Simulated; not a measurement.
# AlS2O8, PBE: a self-consistent calculation at fixed positions

Program: an electronic-structure code (development build), plane waves with its own PAW datasets. The cell is a crystal's, with a point defect. It was generated, and needn't be a real material.

## Input

Lengths are in Å, energies in eV and positions fractional. Keys for the starting density, mixing and convergence are left out.

```yaml
crystal:
  lattice:
    - [4.81634, -0.009342, -0.048701]
    - [-2.416261, 4.03072, -0.015796]
    - [-0.082375, -0.078411, 7.850945]
  atoms:
    - { symbol: Al, position: [0.995316, 0.996831, 0.495417] }
    - { symbol: S, position: [0.331682, 0.668429, 0.220937] }
    - { symbol: S, position: [0.667714, 0.335972, 0.780444] }
    - { symbol: O, position: [0.326685, 0.661436, 0.011548] }
    - { symbol: O, position: [0.668367, 0.33652, 0.986725] }
    - { symbol: O, position: [0.323854, 0.33546, 0.318443] }
    - { symbol: O, position: [0.651, 0.982588, 0.320893] }
    - { symbol: O, position: [0.023451, 0.678406, 0.317123] }
    - { symbol: O, position: [0.35011, 0.333899, 0.679661] }
    - { symbol: O, position: [0.981367, 0.647943, 0.685432] }
    - { symbol: O, position: [0.661836, 0.012902, 0.683115] }
kpoints:
  mp_grid: { grid: [5, 5, 3], shift: [0.0, 0.5, 0.0] }
magnetization:
  spin_polarized: false
scf:
  occupations: { method: fermi_dirac }
  lower_state_search: "off"
hamiltonian:
  pseudopotentials: { kind: paw }
  xc: pbe
basis:
  ecutwfc: 420
```

## Result

- Free energy: -6870.6314 eV per cell, -624.6029 eV per atom (its zero depends on the PAW datasets)
- Energy extrapolated to zero smearing: -6870.5191 eV per cell
- Valence electrons: 63
- k-points at the start of the run: 38
- Spin: not polarised

Electrons near each atom are the smooth valence density's integral over a sphere (radii in Å: Al 1.40, S 1.32, O 0.95). The spheres may overlap, only waves up to 11 Å⁻¹ are summed, and the values aren't ionic charges.

| Atom | Electrons |
|---|---|
| Al 1 | 1.88 |
| S 2 | 6.92 |
| S 3 | 7.11 |
| O 4 | 5.53 |
| O 5 | 5.56 |
| O 6 | 5.58 |
| O 7 | 5.66 |
| O 8 | 5.62 |
| O 9 | 5.60 |
| O 10 | 5.63 |
| O 11 | 5.61 |

Long-wave Fourier components of the smooth valence density, as its integral over the cell times exp(-iG·r), in electrons:

| h k l | d, Å | Re | Im |
|---|---|---|---|
| 0 0 1 | 7.848 | -3.04 | 0.06 |
| 1 -1 0 | 4.140 | -8.37 | -0.34 |
| 1 0 0 | 4.125 | -8.09 | -0.42 |
| 0 1 0 | 4.025 | -7.98 | 0.05 |
| 0 0 2 | 3.924 | -15.1 | 0.42 |
| 1 0 -1 | 3.694 | 2.25 | 0.54 |
| 1 -1 -1 | 3.673 | -12.7 | 0.10 |
| 1 -1 1 | 3.651 | 1.04 | -0.36 |
| 0 1 -1 | 3.611 | -12.9 | 0.83 |
| 1 0 1 | 3.610 | -12.5 | -0.29 |
| 0 1 1 | 3.553 | 0.65 | -0.65 |
| 1 0 -2 | 2.884 | -0.39 | -0.19 |
| 1 -1 -2 | 2.859 | -3.00 | 0.37 |
| 0 1 -2 | 2.838 | -3.38 | -0.85 |

This state isn't known to be the ground state.
